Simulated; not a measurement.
# F6NaBi2Rh, LDA +U: a self-consistent calculation at fixed positions

Program: an electronic-structure code (development build), plane waves with its own PAW datasets. The cell is a known structure type with other elements put in, at an estimated volume. It was generated, and needn't be a real material.

## Input

Lengths are in Å, energies in eV and positions fractional. Keys for the starting density, mixing and convergence are left out.

```yaml
crystal:
  lattice:
    - [0.0, 4.366119, 4.366119]
    - [4.366119, 0.0, 4.366119]
    - [4.366119, 4.366119, 0.0]
  atoms:
    - { symbol: F, position: [0.767, 0.233, 0.233] }
    - { symbol: F, position: [0.233, 0.767, 0.233] }
    - { symbol: F, position: [0.233, 0.767, 0.767] }
    - { symbol: F, position: [0.767, 0.233, 0.767] }
    - { symbol: F, position: [0.233, 0.233, 0.767] }
    - { symbol: F, position: [0.767, 0.767, 0.233] }
    - { symbol: Na, position: [0.5, 0.5, 0.5] }
    - { symbol: Bi, position: [0.25, 0.25, 0.25] }
    - { symbol: Bi, position: [0.75, 0.75, 0.75] }
    - { symbol: Rh, position: [0.0, 0.0, 0.0] }
kpoints:
  mp_grid: { grid: [4, 4, 4], shift: [0.0, 0.0, 0.0] }
magnetization:
  spin_polarized: true
scf:
  occupations: { method: fermi_dirac, width: 0.0105 }
hamiltonian:
  pseudopotentials: { kind: paw }
  xc: lda
  hubbard:
    projectors: atomic
    sites: [{ species: Rh, l: d, u_eff: 1.06 }]
    double_counting: amf
basis:
  ecutwfc: 420
```

## Result

- Free energy: -36676.3199 eV per cell, -3667.6320 eV per atom (its zero depends on the PAW datasets)
- Energy extrapolated to zero smearing: -36676.3184 eV per cell
- Valence electrons: 98
- k-points at the start of the run: 8
- Spin: collinear, with every site's spin moment under 0.01 μB

Electrons near each atom are the smooth valence density's integral over a sphere (radii in Å: F 0.96, Na 1.40, Bi 1.40, Rh 1.40). The spheres may overlap, only waves up to 11 Å⁻¹ are summed, and the values aren't ionic charges.

| Atom | Electrons |
|---|---|
| F 1 | 6.62 |
| F 2 | 6.62 |
| F 3 | 6.62 |
| F 4 | 6.62 |
| F 5 | 6.62 |
| F 6 | 6.62 |
| Na 7 | 8.37 |
| Bi 8 | 12.46 |
| Bi 9 | 12.46 |
| Rh 10 | 16.37 |

Eigenvalues of the Hubbard occupation matrices (spin up; spin down):

- Rh 10 4d: 0.49 0.49 0.99 0.99 0.99; 0.49 0.49 0.99 0.99 0.99

Long-wave Fourier components of the smooth valence density, as its integral over the cell times exp(-iG·r), in electrons:

| h k l | d, Å | Re | Im |
|---|---|---|---|
| 0 0 1 | 5.042 | 10.3 | 0.00 |
| 0 1 0 | 5.042 | 10.3 | 0.00 |
| 1 0 0 | 5.042 | 10.3 | 0.00 |
| 1 1 1 | 5.042 | 10.3 | 0.00 |
| 0 1 1 | 4.366 | 12.4 | 0.00 |
| 1 0 1 | 4.366 | 12.4 | 0.00 |
| 1 1 0 | 4.366 | 12.4 | 0.00 |
| 0 1 -1 | 3.087 | 23.0 | 0.00 |
| 1 0 -1 | 3.087 | 23.0 | 0.00 |
| 1 1 2 | 3.087 | 23.0 | 0.00 |
| 1 -1 0 | 3.087 | 23.0 | 0.00 |
| 1 2 1 | 3.087 | 23.0 | 0.00 |
| 2 1 1 | 3.087 | 23.0 | 0.00 |
| 0 1 2 | 2.633 | 2.07 | 0.00 |

This state isn't known to be the ground state.
